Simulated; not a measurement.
# Os2Sb2Ba, r2SCAN: a self-consistent calculation at fixed positions

Program: an electronic-structure code (development build), plane waves with its own PAW datasets. The cell is a known structure type with other elements put in, at an estimated volume. It was generated, and needn't be a real material.

## Input

Lengths are in Å, energies in eV and positions fractional. Keys for the starting density, mixing and convergence are left out.

```yaml
crystal:
  lattice:
    - [2.35387, 4.077021, 0.0]
    - [-2.35387, 4.077021, 0.0]
    - [0.0, 0.0, 7.994274]
  atoms:
    - { symbol: Os, position: [0.3333, 0.3334, 0.6247] }
    - { symbol: Os, position: [0.6667, 0.6666, 0.3753] }
    - { symbol: Sb, position: [0.3333, 0.3334, 0.268] }
    - { symbol: Sb, position: [0.6667, 0.6666, 0.732] }
    - { symbol: Ba, position: [0.0, 0.0, 0.0] }
kpoints:
  mp_grid: { grid: [5, 5, 3], shift: [0.0, 0.0, 0.5] }
magnetization:
  spin_polarized: false
scf:
  occupations: { method: cold, width: 0.0193 }
  lower_state_search: "off"
hamiltonian:
  pseudopotentials: { kind: paw }
  xc: r2scan
basis:
  ecutwfc: 500
```

## Result

- Free energy: -41755.2556 eV per cell, -8351.0511 eV per atom (its zero depends on the PAW datasets)
- Energy extrapolated to zero smearing: -41755.2553 eV per cell
- Valence electrons: 72
- k-points at the start of the run: 24
- Spin: not polarised

Electrons near each atom are the smooth valence density's integral over a sphere (radii in Å: Os 1.40, Sb 1.40, Ba 1.40). The spheres may overlap, only waves up to 11 Å⁻¹ are summed, and the values aren't ionic charges.

| Atom | Electrons |
|---|---|
| Os 1 | 14.44 |
| Os 2 | 14.44 |
| Sb 3 | 13.12 |
| Sb 4 | 13.12 |
| Ba 5 | 7.36 |

Long-wave Fourier components of the smooth valence density, as its integral over the cell times exp(-iG·r), in electrons:

| h k l | d, Å | Re | Im |
|---|---|---|---|
| 0 0 1 | 7.994 | -15.7 | 0.00 |
| 0 1 0 | 4.077 | -17.3 | 0.00 |
| 1 1 0 | 4.077 | -17.3 | 0.00 |
| 1 0 0 | 4.077 | -17.3 | 0.00 |
| 0 0 2 | 3.997 | -16.0 | 0.00 |
| 0 1 1 | 3.632 | 8.88 | 0.00 |
| 0 1 -1 | 3.632 | 17.6 | 0.00 |
| 1 0 1 | 3.632 | 8.86 | 0.00 |
| 1 0 -1 | 3.632 | 17.6 | 0.00 |
| 1 1 1 | 3.632 | 17.6 | 0.00 |
| 1 1 -1 | 3.632 | 8.86 | 0.00 |
| 0 1 2 | 2.854 | -0.16 | 0.00 |
| 0 1 -2 | 2.854 | 23.0 | 0.00 |
| 1 0 2 | 2.854 | -0.18 | 0.00 |

This state isn't known to be the ground state.
